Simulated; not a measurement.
# PdH, r2SCAN0: a self-consistent calculation at fixed positions

Program: an electronic-structure code (development build), plane waves with its own PAW datasets. The cell is a crystal's, with a point defect. It was generated, and needn't be a real material.

## Input

Lengths are in Å, energies in eV and positions fractional. Keys for the starting density, mixing and convergence are left out.

```yaml
crystal:
  lattice:
    - [-0.061182, 2.090838, 2.036103]
    - [1.963997, 0.020665, 1.954255]
    - [1.958428, 2.003421, 0.026234]
  atoms:
    - { symbol: Pd, position: [0.975355, 0.993248, 0.016545] }
    - { symbol: H, position: [0.527245, 0.480561, 0.505894] }
kpoints:
  mp_grid: { grid: [5, 5, 5], shift: [0, 0, 0] }
magnetization:
  spin_polarized: false
scf:
  occupations: { method: fermi_dirac }
hamiltonian:
  pseudopotentials: { kind: paw }
  xc: r2scan0
basis:
  ecutwfc: 500
```

## Result

The hybrid ran on the mesh above. Its free energy and density were then corrected to a 7×8×8 mesh, by adding the change that an r2SCAN run showed between the two meshes.

- Free energy: -7000.6834 eV per cell, -3500.3417 eV per atom (its zero depends on the PAW datasets)
- Valence electrons: 19
- k-points at the start of the run: 63
- Spin: not polarised

Electrons near each atom are the smooth valence density's integral over a sphere (radii in Å: Pd 1.40, H 0.66). The spheres may overlap, only waves up to 11 Å⁻¹ are summed, and the values aren't ionic charges.

| Atom | Electrons |
|---|---|
| Pd 1 | 17.63 |
| H 2 | 0.63 |

Long-wave Fourier components of the smooth valence density, as the integral over the cell of the density times exp(-iG·r), in electrons:

| h k l | d, Å | Re | Im |
|---|---|---|---|
| 1 0 0 | 2.401 | 8.88 | 1.56 |
| 1 1 1 | 2.306 | 8.53 | 0.89 |
| 0 1 0 | 2.274 | 8.42 | 0.32 |
| 0 0 1 | 2.267 | 8.34 | -0.91 |
| 1 0 1 | 2.034 | 7.99 | 0.31 |
| 0 1 1 | 1.990 | 7.75 | -0.42 |
| 1 1 0 | 1.979 | 7.55 | 1.42 |
| 2 1 1 | 1.458 | 3.99 | 0.91 |
| 1 -1 0 | 1.446 | 3.99 | 0.37 |
| 1 0 -1 | 1.423 | 3.72 | 0.91 |
| 1 1 2 | 1.400 | 3.67 | -0.06 |
| 1 2 1 | 1.385 | 3.53 | 0.46 |
| 0 1 -1 | 1.382 | 3.50 | 0.52 |
| 2 0 1 | 1.254 | 2.24 | 0.54 |

This state isn't known to be the ground state.
